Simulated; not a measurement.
# MnO3La, PBE +U: a self-consistent calculation at fixed positions

Program: an electronic-structure code (development build), plane waves with its own PAW datasets. The cell is a known structure type with other elements put in, at an estimated volume. It was generated, and needn't be a real material.

## Input

Lengths are in Å, energies in eV and positions fractional. Keys for the starting density, mixing and convergence are left out.

```yaml
crystal:
  lattice:
    - [3.96364239, 0.0, 0.0]
    - [0.0, 3.96364239, 0.0]
    - [0.0, 0.0, 3.96364239]
  atoms:
    - { symbol: Mn, position: [0.0, 0.0, 0.0], spin: 4.0 }
    - { symbol: O, position: [0.5, 0.0, 0.0] }
    - { symbol: O, position: [0.0, 0.5, 0.0] }
    - { symbol: O, position: [0.0, 0.0, 0.5] }
    - { symbol: La, position: [0.5, 0.5, 0.5] }
kpoints:
  mp_grid: { grid: [5, 5, 5], shift: [0.5, 0.5, 0.5] }
magnetization:
  spin_polarized: true
scf:
  occupations: { method: fermi_dirac }
hamiltonian:
  pseudopotentials: { kind: paw }
  xc: pbe
  hubbard:
    projectors: all-electron-ortho-atomic
    sites: [{ species: Mn, l: d, u_eff: 5.2 }]
basis:
  ecutwfc: 420
```

## Result

- Free energy: -11854.2696 eV per cell, -2370.8539 eV per atom (its zero depends on the PAW datasets)
- Energy extrapolated to zero smearing: -11854.2635 eV per cell
- Valence electrons: 44
- k-points at the start of the run: 10
- Spin: collinear
- Total spin moment of the cell: about 4.0 μB

Electrons near each atom are the smooth valence density's integral over a sphere (radii in Å: Mn 1.40, O 0.95, La 1.40). The spheres may overlap, only waves up to 11 Å⁻¹ are summed, and the values aren't ionic charges. The spin moments are the program's own, from other spheres that don't overlap.

| Atom | Electrons | Spin moment, μB |
|---|---|---|
| Mn 1 | 15.15 | 3.58 |
| O 2 | 5.69 | -0.06 |
| O 3 | 5.69 | -0.06 |
| O 4 | 5.69 | -0.06 |
| La 5 | 8.05 | 0.02 |

Eigenvalues of the Hubbard occupation matrices (spin up; spin down):

- Mn 1 3d: 0.80 0.80 0.99 0.99 0.99; 0.06 0.06 0.06 0.17 0.17

Long-wave Fourier components of the smooth valence density, as its integral over the cell times exp(-iG·r), in electrons:

| h k l | d, Å | Re | Im |
|---|---|---|---|
| 0 0 1 | 3.964 | 11.1 | 0.00 |
| 0 1 0 | 3.964 | 11.1 | 0.00 |
| 1 0 0 | 3.964 | 11.1 | 0.00 |
| 0 1 1 | 2.803 | 9.03 | 0.00 |
| 0 1 -1 | 2.803 | 9.03 | 0.00 |
| 1 0 1 | 2.803 | 9.03 | 0.00 |
| 1 0 -1 | 2.803 | 9.03 | 0.00 |
| 1 1 0 | 2.803 | 9.03 | 0.00 |
| 1 -1 0 | 2.803 | 9.03 | 0.00 |
| 1 1 1 | 2.288 | -4.50 | 0.00 |
| 1 1 -1 | 2.288 | -4.50 | 0.00 |
| 1 -1 1 | 2.288 | -4.50 | 0.00 |
| 1 -1 -1 | 2.288 | -4.50 | 0.00 |
| 0 0 2 | 1.982 | 17.7 | 0.00 |

This state isn't known to be the ground state.
